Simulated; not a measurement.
# H2, a composed functional: a self-consistent calculation at fixed positions

Program: an electronic-structure code (development build), plane waves with its own PAW datasets. The system is an isolated atom, molecule or cluster in a periodic box.

## Input

Lengths are in Å, energies in eV and positions fractional. Keys for the starting density, mixing and convergence are left out.

```yaml
crystal:
  lattice:
    - [11.422472, 0.0, 0.0]
    - [0.0, 8.870702, 0.0]
    - [0.0, 0.0, 10.249015]
  atoms:
    - { symbol: H, position: [0.826459, 0.786859, 0.176783] }
    - { symbol: H, position: [0.799392, 0.749639, 0.120206] }
kpoints:
  mp_grid: { grid: [1, 1, 1], shift: [0.0, 0.0, 0.0] }
magnetization:
  spin_polarized: false
scf:
  occupations: { method: fermi_dirac }
  lower_state_search: "off"
hamiltonian:
  pseudopotentials: { kind: paw }
  xc:
    exchange: { pbe: { weight: 1.0, kappa: 0.518, mu: 0.1176 } }
    correlation: pbesol
basis:
  ecutwfc: 420
```

## Result

- Free energy: -31.0099 eV per cell, -15.5049 eV per atom (its zero depends on the PAW datasets)
- Energy extrapolated to zero smearing: -31.0099 eV per cell
- Valence electrons: 2
- k-points at the start of the run: 1
- Spin: not polarised

Electrons near each atom are the smooth valence density's integral over a sphere (radii in Å: H 0.66). The spheres may overlap, only waves up to 11 Å⁻¹ are summed, and the values aren't ionic charges.

| Atom | Electrons |
|---|---|
| H 1 | 0.79 |
| H 2 | 0.79 |

Long-wave Fourier components of the smooth valence density, as its integral over the cell times exp(-iG·r), in electrons:

| h k l | d, Å | Re | Im |
|---|---|---|---|
| 1 0 0 | 11.422 | 0.74 | 1.78 |
| 0 0 1 | 10.249 | 1.13 | -1.53 |
| 0 1 0 | 8.871 | 0.22 | 1.87 |
| 1 0 1 | 7.628 | 1.77 | 0.44 |
| 1 0 -1 | 7.628 | -0.95 | 1.59 |
| 1 1 0 | 7.006 | -1.58 | 0.89 |
| 1 -1 0 | 7.006 | 1.76 | -0.51 |
| 0 1 1 | 6.707 | 1.54 | 0.89 |
| 0 1 -1 | 6.707 | -1.33 | 1.24 |
| 1 1 1 | 5.784 | -0.22 | 1.68 |
| 1 1 -1 | 5.784 | -1.61 | -0.72 |
| 1 -1 1 | 5.784 | 0.61 | -1.64 |
| 1 -1 -1 | 5.784 | 1.38 | 1.06 |
| 2 0 0 | 5.711 | -1.23 | 1.24 |

This state isn't known to be the ground state.
